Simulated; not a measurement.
# Ti4Sn2, PBE: a self-consistent calculation at fixed positions

Program: an electronic-structure code (development build), plane waves with its own PAW datasets. The cell is strained, with displaced atoms. It was generated, and needn't be a real material.

## Input

Lengths are in Å, energies in eV and positions fractional. Keys for the starting density, mixing and convergence are left out.

```yaml
crystal:
  lattice:
    - [4.677115, 0.002349, 0.01536]
    - [-2.336523, 4.046937, -0.009492]
    - [0.018817, -0.002563, 5.732662]
  atoms:
    - { symbol: Ti, position: [0.461695, 0.698596, 0.765719] }
    - { symbol: Ti, position: [0.633379, 0.257167, 0.270462] }
    - { symbol: Sn, position: [0.214748, 0.611339, 0.219029] }
    - { symbol: Sn, position: [0.654621, 0.335876, 0.744443] }
    - { symbol: Ti, position: [0.03269, 0.978868, 0.014153] }
    - { symbol: Ti, position: [0.995715, 0.951603, 0.526066] }
kpoints:
  mp_grid: { grid: [5, 5, 3], shift: [0.0, 0.5, 0.5] }
magnetization:
  spin_polarized: false
scf:
  occupations: { method: fermi_dirac }
  lower_state_search: "off"
hamiltonian:
  pseudopotentials: { kind: paw }
  xc: pbe
basis:
  ecutwfc: 420
```

## Result

- Free energy: -22045.9954 eV per cell, -3674.3326 eV per atom (its zero depends on the PAW datasets)
- Energy extrapolated to zero smearing: -22045.8919 eV per cell
- Valence electrons: 76
- k-points at the start of the run: 38
- Spin: not polarised

Electrons near each atom are the smooth valence density's integral over a sphere (radii in Å: Ti 1.40, Sn 1.40). The spheres may overlap, only waves up to 11 Å⁻¹ are summed, and the values aren't ionic charges.

| Atom | Electrons |
|---|---|
| Ti 1 | 11.25 |
| Ti 2 | 11.08 |
| Sn 3 | 12.69 |
| Sn 4 | 12.72 |
| Ti 5 | 11.01 |
| Ti 6 | 10.95 |

Long-wave Fourier components of the smooth valence density, as its integral over the cell times exp(-iG·r), in electrons:

| h k l | d, Å | Re | Im |
|---|---|---|---|
| 0 0 1 | 5.733 | 1.67 | 1.03 |
| 1 0 0 | 4.052 | -0.49 | 1.48 |
| 0 1 0 | 4.048 | 1.25 | 1.31 |
| 1 -1 0 | 4.048 | -0.89 | -5.86 |
| 1 0 1 | 3.317 | -8.02 | -13.5 |
| 1 -1 1 | 3.316 | -0.41 | 12.5 |
| 0 1 -1 | 3.308 | 1.40 | 1.32 |
| 0 1 1 | 3.305 | -3.38 | 2.34 |
| 1 0 -1 | 3.300 | 8.78 | 4.02 |
| 1 -1 -1 | 3.297 | -0.62 | -7.76 |
| 0 0 2 | 2.866 | -15.4 | -3.83 |
| 1 -1 2 | 2.346 | 21.6 | -4.56 |
| 1 0 2 | 2.346 | 19.6 | -8.65 |
| 0 1 -2 | 2.340 | 18.4 | 5.38 |

This state isn't known to be the ground state.
